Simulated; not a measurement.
# Zn2PrIn2, PBE: a self-consistent calculation at fixed positions

Program: an electronic-structure code (development build), plane waves with its own PAW datasets. The cell is disordered. It was generated, and needn't be a real material.

## Input

Lengths are in Å, energies in eV and positions fractional. Keys for the starting density, mixing and convergence are left out.

```yaml
crystal:
  lattice:
    - [6.091663, -1.308636, 0.595416]
    - [-0.27588, 5.058746, 0.922263]
    - [0.929989, 0.617703, 4.789955]
  atoms:
    - { symbol: Zn, position: [0.921814, 0.188453, 0.81749] }
    - { symbol: Zn, position: [0.651022, 0.809109, 0.663803] }
    - { symbol: Pr, position: [0.623429, 0.399127, 0.296921] }
    - { symbol: In, position: [0.190466, 0.508252, 0.066648] }
    - { symbol: In, position: [0.125884, 0.851849, 0.517128] }
kpoints:
  mp_grid: { grid: [3, 4, 4], shift: [0.0, 0.5, 0.0] }
magnetization:
  spin_polarized: false
scf:
  occupations: { method: fermi_dirac }
  lower_state_search: "off"
hamiltonian:
  pseudopotentials: { kind: paw }
  xc: pbe
basis:
  ecutwfc: 420
```

## Result

- Free energy: -24767.7425 eV per cell, -4953.5485 eV per atom (its zero depends on the PAW datasets)
- Energy extrapolated to zero smearing: -24767.4573 eV per cell
- Valence electrons: 63
- k-points at the start of the run: 24
- Spin: not polarised

Electrons near each atom are the smooth valence density's integral over a sphere (radii in Å: Zn 1.40, Pr 1.40, In 1.40). The spheres may overlap, only waves up to 11 Å⁻¹ are summed, and the values aren't ionic charges.

| Atom | Electrons |
|---|---|
| Zn 1 | 11.06 |
| Zn 2 | 11.17 |
| Pr 3 | 10.39 |
| In 4 | 11.46 |
| In 5 | 11.41 |

Long-wave Fourier components of the smooth valence density, as its integral over the cell times exp(-iG·r), in electrons:

| h k l | d, Å | Re | Im |
|---|---|---|---|
| 1 0 0 | 5.705 | 7.79 | 2.75 |
| 0 1 0 | 4.643 | -3.54 | 3.51 |
| 0 0 1 | 4.423 | -4.20 | 6.62 |
| 1 -1 0 | 4.400 | 0.19 | 9.27 |
| 1 0 1 | 4.280 | -3.90 | 2.59 |
| 0 1 1 | 4.034 | -17.2 | 2.67 |
| 1 1 1 | 3.326 | 4.25 | -0.17 |
| 1 -1 -1 | 3.262 | 11.3 | 12.7 |
| 1 1 0 | 3.123 | 9.33 | -0.04 |
| 1 0 -1 | 3.028 | 12.1 | -10.0 |
| 1 -1 1 | 2.994 | -20.0 | 18.5 |
| 2 -1 0 | 2.906 | -10.7 | 11.7 |
| 2 0 1 | 2.893 | -7.29 | 15.1 |
| 2 0 0 | 2.853 | -3.35 | -18.1 |

This state isn't known to be the ground state.
